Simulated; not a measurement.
# O24Ba8Te8, PBE: a self-consistent calculation at fixed positions

Program: an electronic-structure code (development build), plane waves with its own PAW datasets. The cell is a slab in vacuum. It was generated, and needn't be a real material.

## Input

Lengths are in Å, energies in eV and positions fractional. Keys for the starting density, mixing and convergence are left out.

```yaml
crystal:
  lattice:
    - [7.090013, 0.0, 0.0]
    - [-1.179868, 4.439631, 0.0]
    - [0.0, 0.0, 39.45140537]
  atoms:
    - { symbol: O, position: [0.325125, 0.187376, 0.21607748] }
    - { symbol: O, position: [0.294865, 0.139669, 0.3713947] }
    - { symbol: O, position: [0.291406, 0.126965, 0.52166947] }
    - { symbol: O, position: [0.255856, 0.098018, 0.67259198] }
    - { symbol: O, position: [0.645117, 0.778026, 0.29647143] }
    - { symbol: O, position: [0.663285, 0.766546, 0.44512326] }
    - { symbol: O, position: [0.608989, 0.710309, 0.59512005] }
    - { symbol: O, position: [0.574144, 0.752166, 0.74931992] }
    - { symbol: O, position: [0.682248, 0.858301, 0.21545494] }
    - { symbol: O, position: [0.633871, 0.793044, 0.36690373] }
    - { symbol: O, position: [0.642307, 0.757731, 0.51790001] }
    - { symbol: O, position: [0.612469, 0.738527, 0.67293114] }
    - { symbol: O, position: [0.349395, 0.182183, 0.29082893] }
    - { symbol: O, position: [0.30399, 0.118724, 0.44400052] }
    - { symbol: O, position: [0.265214, 0.138408, 0.58795896] }
    - { symbol: O, position: [0.274416, 0.11927, 0.7437089] }
    - { symbol: O, position: [0.070473, 0.605997, 0.25520884] }
    - { symbol: O, position: [0.060983, 0.619738, 0.40514175] }
    - { symbol: O, position: [0.074047, 0.590854, 0.5557269] }
    - { symbol: O, position: [0.029585, 0.600117, 0.70440302] }
    - { symbol: O, position: [0.836479, 0.314404, 0.32585346] }
    - { symbol: O, position: [0.821792, 0.277781, 0.4806084] }
    - { symbol: O, position: [0.826422, 0.287912, 0.63026153] }
    - { symbol: O, position: [0.80986, 0.266182, 0.78454507] }
    - { symbol: Ba, position: [0.65548, 0.295184, 0.26058775] }
    - { symbol: Ba, position: [0.678856, 0.261686, 0.40534507] }
    - { symbol: Ba, position: [0.655157, 0.220321, 0.55901506] }
    - { symbol: Ba, position: [0.613849, 0.246624, 0.7132833] }
    - { symbol: Ba, position: [0.310897, 0.61425, 0.32957614] }
    - { symbol: Ba, position: [0.249836, 0.617517, 0.48345034] }
    - { symbol: Ba, position: [0.251549, 0.566177, 0.63113147] }
    - { symbol: Ba, position: [0.212012, 0.57147, 0.78203869] }
    - { symbol: Te, position: [0.184765, 0.057969, 0.25496594] }
    - { symbol: Te, position: [0.102637, 0.023234, 0.41132403] }
    - { symbol: Te, position: [0.116734, 0.01783, 0.5557089] }
    - { symbol: Te, position: [0.074513, 0.020898, 0.70364013] }
    - { symbol: Te, position: [0.814827, 0.892678, 0.33165609] }
    - { symbol: Te, position: [0.801894, 0.874009, 0.48545293] }
    - { symbol: Te, position: [0.806367, 0.827012, 0.63520861] }
    - { symbol: Te, position: [0.756255, 0.857871, 0.78400978] }
kpoints:
  mp_grid: { grid: [3, 4, 1], shift: [0.0, 0.5, 0.0] }
magnetization:
  spin_polarized: false
scf:
  occupations: { method: fermi_dirac }
  lower_state_search: "off"
hamiltonian:
  pseudopotentials: { kind: paw }
  xc: pbe
efield:
  axis: 3
  dipole_correction: true
basis:
  ecutwfc: 420
```

## Result

- Free energy: -117057.9961 eV per cell, -2926.4499 eV per atom (its zero depends on the PAW datasets)
- Energy extrapolated to zero smearing: -117057.8033 eV per cell
- Valence electrons: 352
- k-points at the start of the run: 6
- Spin: not polarised

Electrons near each atom are the smooth valence density's integral over a sphere (radii in Å: O 0.95, Ba 1.40, Te 1.40). The spheres may overlap, only waves up to 11 Å⁻¹ are summed, and the values aren't ionic charges.

| Atom | Electrons |
|---|---|
| O 1 | 5.57 |
| O 2 | 5.58 |
| O 3 | 5.77 |
| O 4 | 5.82 |
| O 5 | 5.78 |
| O 6 | 5.71 |
| O 7 | 5.57 |
| O 8 | 5.73 |
| O 9 | 5.22 |
| O 10 | 5.74 |
| O 11 | 5.88 |
| O 12 | 5.60 |
| O 13 | 5.79 |
| O 14 | 5.68 |
| O 15 | 5.96 |
| O 16 | 5.60 |
| O 17 | 5.50 |
| O 18 | 5.73 |
| O 19 | 5.67 |
| O 20 | 5.67 |
| O 21 | 5.65 |
| O 22 | 5.72 |
| O 23 | 5.55 |
| O 24 | 5.73 |
| Ba 25 | 7.41 |
| Ba 26 | 7.36 |
| Ba 27 | 7.35 |
| Ba 28 | 7.37 |
| Ba 29 | 7.37 |
| Ba 30 | 7.33 |
| Ba 31 | 7.34 |
| Ba 32 | 7.32 |
| Te 33 | 14.73 |
| Te 34 | 14.70 |
| Te 35 | 15.62 |
| Te 36 | 14.90 |
| Te 37 | 14.90 |
| Te 38 | 15.45 |
| Te 39 | 14.11 |
| Te 40 | 14.77 |

Long-wave Fourier components of the smooth valence density, as the integral over the cell of the density times exp(-iG·r), in electrons:

| h k l | d, Å | Re | Im |
|---|---|---|---|
| 0 0 1 | 39.451 | -176 | 10.7 |
| 0 0 2 | 19.726 | -54.4 | 5.43 |
| 0 0 3 | 13.150 | 32.1 | -5.27 |
| 0 0 4 | 9.863 | 46.2 | -11.4 |
| 0 0 5 | 7.890 | -2.27 | 0.58 |
| 1 0 0 | 6.852 | 24.4 | 13.8 |
| 1 0 1 | 6.751 | -29.8 | 4.73 |
| 1 0 -1 | 6.751 | -7.54 | -15.0 |
| 0 0 6 | 6.575 | -23.6 | 10.2 |
| 1 0 2 | 6.473 | -4.94 | -3.88 |
| 1 0 -2 | 6.473 | 16.5 | 0.52 |
| 1 0 3 | 6.077 | 16.7 | -6.02 |
| 1 0 -3 | 6.077 | -9.69 | 6.30 |
| 0 0 7 | 5.636 | -13.2 | 9.64 |

This state isn't known to be the ground state.
